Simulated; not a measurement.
# Ge4Y2ZnAl2Se4, r2SCAN: a self-consistent calculation at fixed positions

Program: an electronic-structure code (development build), plane waves with its own PAW datasets. The cell is a stack of two films. It was generated, and needn't be a real material.

## Input

Lengths are in Å, energies in eV and positions fractional. Keys for the starting density, mixing and convergence are left out.

```yaml
crystal:
  lattice:
    - [7.149316, -0.005002, 0.018267]
    - [1.668276, 5.189465, 0.033022]
    - [0.021408, 0.045537, 8.356883]
  atoms:
    - { symbol: Ge, position: [0.293212, 0.324474, 0.317911] }
    - { symbol: Ge, position: [0.968222, 0.655284, 0.180991] }
    - { symbol: "Y", position: [0.925992, 0.17359, 0.184883] }
    - { symbol: "Y", position: [0.35011, 0.810933, 0.297941] }
    - { symbol: Ge, position: [0.60244, 0.992971, 0.060566] }
    - { symbol: Ge, position: [0.607527, 0.505938, 0.059743] }
    - { symbol: Zn, position: [0.437588, 0.488199, 0.565791] }
    - { symbol: Al, position: [0.021264, 0.207943, 0.682465] }
    - { symbol: Se, position: [0.330866, 0.784931, 0.766463] }
    - { symbol: Se, position: [0.751596, 0.054164, 0.62212] }
    - { symbol: Se, position: [0.12145, 0.389901, 0.48448] }
    - { symbol: Se, position: [0.952602, 0.475142, 0.88375] }
    - { symbol: Al, position: [0.635146, 0.888408, 0.820879] }
kpoints:
  mp_grid: { grid: [3, 4, 2], shift: [0.0, 0.0, 0.5] }
magnetization:
  spin_polarized: false
scf:
  occupations: { method: fermi_dirac }
  lower_state_search: "off"
hamiltonian:
  pseudopotentials: { kind: paw }
  xc: r2scan
basis:
  ecutwfc: 500
```

## Result

- Free energy: -51245.5358 eV per cell, -3941.9643 eV per atom (its zero depends on the PAW datasets)
- Energy extrapolated to zero smearing: -51245.4144 eV per cell
- Valence electrons: 160
- k-points at the start of the run: 12
- Spin: not polarised

Electrons near each atom are the smooth valence density's integral over a sphere (radii in Å: Ge 1.40, Y 1.40, Zn 1.40, Al 1.40, Se 1.40). The spheres may overlap, only waves up to 11 Å⁻¹ are summed, and the values aren't ionic charges.

| Atom | Electrons |
|---|---|
| Ge 1 | 14.25 |
| Ge 2 | 12.96 |
| Y 3 | 9.05 |
| Y 4 | 8.98 |
| Ge 5 | 13.24 |
| Ge 6 | 12.91 |
| Zn 7 | 11.39 |
| Al 8 | 2.57 |
| Se 9 | 15.11 |
| Se 10 | 15.27 |
| Se 11 | 16.13 |
| Se 12 | 15.22 |
| Al 13 | 2.69 |

Long-wave Fourier components of the smooth valence density, as its integral over the cell times exp(-iG·r), in electrons:

| h k l | d, Å | Re | Im |
|---|---|---|---|
| 0 0 1 | 8.356 | 2.35 | -9.04 |
| 1 0 0 | 6.808 | -0.28 | -4.25 |
| 1 0 1 | 5.282 | -7.00 | 23.9 |
| 1 0 -1 | 5.274 | 6.10 | 33.7 |
| 0 1 0 | 5.190 | -22.4 | -2.87 |
| 1 1 0 | 4.914 | -10.8 | 6.26 |
| 0 1 1 | 4.431 | -7.18 | 23.2 |
| 0 1 -1 | 4.388 | 9.56 | 11.4 |
| 1 1 1 | 4.257 | 1.19 | -3.77 |
| 1 1 -1 | 4.215 | -13.5 | -34.1 |
| 0 0 2 | 4.178 | -2.27 | -19.0 |
| 1 -1 0 | 3.628 | -19.4 | 30.5 |
| 1 0 2 | 3.563 | 24.0 | 29.5 |
| 1 0 -2 | 3.559 | -40.8 | 5.45 |

This state isn't known to be the ground state.
